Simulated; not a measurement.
# CaCuO2, B3LYP: a self-consistent calculation at fixed positions

Program: an electronic-structure code (development build), plane waves with its own PAW datasets. The cell is strained, with displaced atoms. It was generated, and needn't be a real material.

## Input

Lengths are in Å, energies in eV and positions fractional. Keys for the starting density, mixing and convergence are left out.

```yaml
crystal:
  lattice:
    - [4.010524, -0.106668, -0.04923]
    - [-0.106668, 3.9277, 0.043013]
    - [-0.040564, 0.035441, 3.331967]
  atoms:
    - { symbol: Ca, position: [0.492953, 0.531727, 0.494826] }
    - { symbol: Cu, position: [0.996771, 0.025645, 0.988637], spin: 1.0 }
    - { symbol: O, position: [0.999103, 0.494955, 0.012315] }
    - { symbol: O, position: [0.517879, 0.006216, 0.026782] }
kpoints:
  mp_grid: { grid: [3, 3, 3], shift: [0, 0, 0] }
magnetization:
  spin_polarized: true
scf:
  occupations: { method: fermi_dirac }
hamiltonian:
  pseudopotentials: { kind: paw }
  xc: b3lyp
basis:
  ecutwfc: 420
```

## Result

The hybrid ran on the mesh above. Its free energy and density were then corrected to a 5×5×5 mesh, by adding the change that a BLYP run showed between the two meshes.

- Free energy: -9595.9769 eV per cell, -2398.9942 eV per atom (its zero depends on the PAW datasets)
- Valence electrons: 41
- k-points at the start of the run: 14
- Spin: collinear
- Total spin moment of the cell: about 0.1 μB

Electrons near each atom are the smooth valence density's integral over a sphere (radii in Å: Ca 1.40, Cu 1.40, O 0.95). The spheres may overlap, only waves up to 11 Å⁻¹ are summed, and the values aren't ionic charges. The spin moments are the program's own, from other spheres that don't overlap.

| Atom | Electrons | Spin moment, μB |
|---|---|---|
| Ca 1 | 8.42 | 0.00 |
| Cu 2 | 18.96 | 0.10 |
| O 3 | 5.68 | 0.01 |
| O 4 | 5.67 | -0.01 |

Long-wave Fourier components of the smooth valence density, as its integral over the cell times exp(-iG·r), in electrons:

| h k l | d, Å | Re | Im |
|---|---|---|---|
| 1 0 0 | 4.005 | 9.18 | 0.64 |
| 0 1 0 | 3.923 | 9.05 | -1.58 |
| 0 0 1 | 3.331 | 18.6 | -0.31 |
| 1 -1 0 | 2.880 | 10.4 | 4.34 |
| 1 1 0 | 2.731 | 10.4 | -2.27 |
| 1 0 -1 | 2.591 | 18.4 | -0.54 |
| 0 1 1 | 2.565 | 18.1 | -2.64 |
| 1 0 1 | 2.532 | 18.2 | 2.41 |
| 0 1 -1 | 2.514 | 17.5 | -4.06 |
| 1 -1 -1 | 2.214 | 1.33 | -0.03 |
| 1 -1 1 | 2.145 | 1.36 | 3.07 |
| 1 1 -1 | 2.114 | 1.36 | -2.23 |
| 1 1 1 | 2.110 | 1.71 | 0.80 |
| 2 0 0 | 2.003 | 21.1 | 0.13 |

This state isn't known to be the ground state.
